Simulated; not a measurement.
# Ga2La, PBEsol: a self-consistent calculation at fixed positions

Program: an electronic-structure code (development build), plane waves with its own PAW datasets. The cell is disordered. It was generated, and needn't be a real material.

## Input

Lengths are in Å, energies in eV and positions fractional. Keys for the starting density, mixing and convergence are left out.

```yaml
crystal:
  lattice:
    - [4.33169, 0.722077, 0.628891]
    - [-0.743665, 3.90177, 0.043418]
    - [0.051952, -0.468023, 4.113165]
  atoms:
    - { symbol: Ga, position: [0.828589, 0.683733, 0.353355] }
    - { symbol: Ga, position: [0.992853, 0.228693, 0.606661] }
    - { symbol: La, position: [0.424155, 0.019676, 0.004303] }
kpoints:
  mp_grid: { grid: [4, 5, 5], shift: [0.5, 0.5, 0.0] }
magnetization:
  spin_polarized: false
scf:
  occupations: { method: fermi_dirac }
  lower_state_search: "off"
hamiltonian:
  pseudopotentials: { kind: paw }
  xc: pbesol
basis:
  ecutwfc: 420
```

## Result

- Free energy: -13648.1448 eV per cell, -4549.3816 eV per atom (its zero depends on the PAW datasets)
- Energy extrapolated to zero smearing: -13648.1061 eV per cell
- Valence electrons: 37
- k-points at the start of the run: 50
- Spin: not polarised

Electrons near each atom are the smooth valence density's integral over a sphere (radii in Å: Ga 1.40, La 1.40). The spheres may overlap, only waves up to 11 Å⁻¹ are summed, and the values aren't ionic charges.

| Atom | Electrons |
|---|---|
| Ga 1 | 12.16 |
| Ga 2 | 12.22 |
| La 3 | 8.28 |

Long-wave Fourier components of the smooth valence density, as its integral over the cell times exp(-iG·r), in electrons:

| h k l | d, Å | Re | Im |
|---|---|---|---|
| 1 0 0 | 4.396 | 10.1 | 6.98 |
| 0 0 1 | 4.082 | -8.53 | -2.02 |
| 0 1 0 | 3.951 | 3.07 | -1.54 |
| 1 0 1 | 3.212 | -7.66 | -4.90 |
| 0 1 -1 | 2.993 | -6.98 | -2.04 |
| 1 -1 0 | 2.950 | 3.20 | -0.29 |
| 1 1 0 | 2.927 | -10.9 | -9.47 |
| 1 0 -1 | 2.810 | -18.2 | -8.74 |
| 0 1 1 | 2.706 | 16.0 | 4.88 |
| 1 -1 1 | 2.603 | -16.5 | -7.77 |
| 1 1 1 | 2.395 | 6.53 | 12.0 |
| 1 1 -1 | 2.363 | -3.90 | -2.34 |
| 1 -1 -1 | 2.223 | 4.28 | -0.26 |
| 2 0 0 | 2.198 | 4.40 | 8.40 |

This state isn't known to be the ground state.
